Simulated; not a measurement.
# La2InO2, r2SCAN: a self-consistent calculation at fixed positions

Program: an electronic-structure code (development build), plane waves with its own PAW datasets. The cell is a known structure type with other elements put in, at an estimated volume. It was generated, and needn't be a real material.

## Input

Lengths are in Å, energies in eV and positions fractional. Keys for the starting density, mixing and convergence are left out.

```yaml
crystal:
  lattice:
    - [0.0, 4.004304, 0.0]
    - [4.004304, 0.0, 0.0]
    - [2.002152, 2.002152, -6.817441]
  atoms:
    - { symbol: La, position: [0.344, 0.344, 0.312] }
    - { symbol: La, position: [0.656, 0.656, 0.688] }
    - { symbol: In, position: [0.0, 0.0, 0.0] }
    - { symbol: O, position: [0.25, 0.75, 0.5] }
    - { symbol: O, position: [0.75, 0.25, 0.5] }
kpoints:
  mp_grid: { grid: [5, 5, 3], shift: [0.0, 0.0, 0.5] }
magnetization:
  spin_polarized: false
scf:
  occupations: { method: fermi_dirac }
  lower_state_search: "off"
hamiltonian:
  pseudopotentials: { kind: paw }
  xc: r2scan
basis:
  ecutwfc: 500
```

## Result

- Free energy: -19286.0339 eV per cell, -3857.2068 eV per atom (its zero depends on the PAW datasets)
- Energy extrapolated to zero smearing: -19285.9650 eV per cell
- Valence electrons: 47
- k-points at the start of the run: 24
- Spin: not polarised

Electrons near each atom are the smooth valence density's integral over a sphere (radii in Å: La 1.40, In 1.40, O 0.95). The spheres may overlap, only waves up to 11 Å⁻¹ are summed, and the values aren't ionic charges.

| Atom | Electrons |
|---|---|
| La 1 | 8.27 |
| La 2 | 8.27 |
| In 3 | 11.48 |
| O 4 | 5.74 |
| O 5 | 5.74 |

Long-wave Fourier components of the smooth valence density, as its integral over the cell times exp(-iG·r), in electrons:

| h k l | d, Å | Re | Im |
|---|---|---|---|
| 0 0 1 | 6.817 | -6.67 | 0.00 |
| 0 1 0 | 3.842 | 2.85 | 0.00 |
| 0 1 1 | 3.842 | 2.85 | 0.00 |
| 1 0 0 | 3.842 | 2.85 | 0.00 |
| 1 0 1 | 3.842 | 2.85 | 0.00 |
| 0 0 2 | 3.409 | 11.3 | 0.00 |
| 0 1 2 | 3.005 | 15.5 | 0.00 |
| 0 1 -1 | 3.005 | 15.5 | 0.00 |
| 1 0 2 | 3.005 | 15.5 | 0.00 |
| 1 0 -1 | 3.005 | 15.5 | 0.00 |
| 1 1 1 | 2.832 | 5.58 | 0.00 |
| 1 -1 0 | 2.832 | 5.58 | 0.00 |
| 1 1 0 | 2.615 | 12.4 | 0.00 |
| 1 1 2 | 2.615 | 12.4 | 0.00 |

This state isn't known to be the ground state.
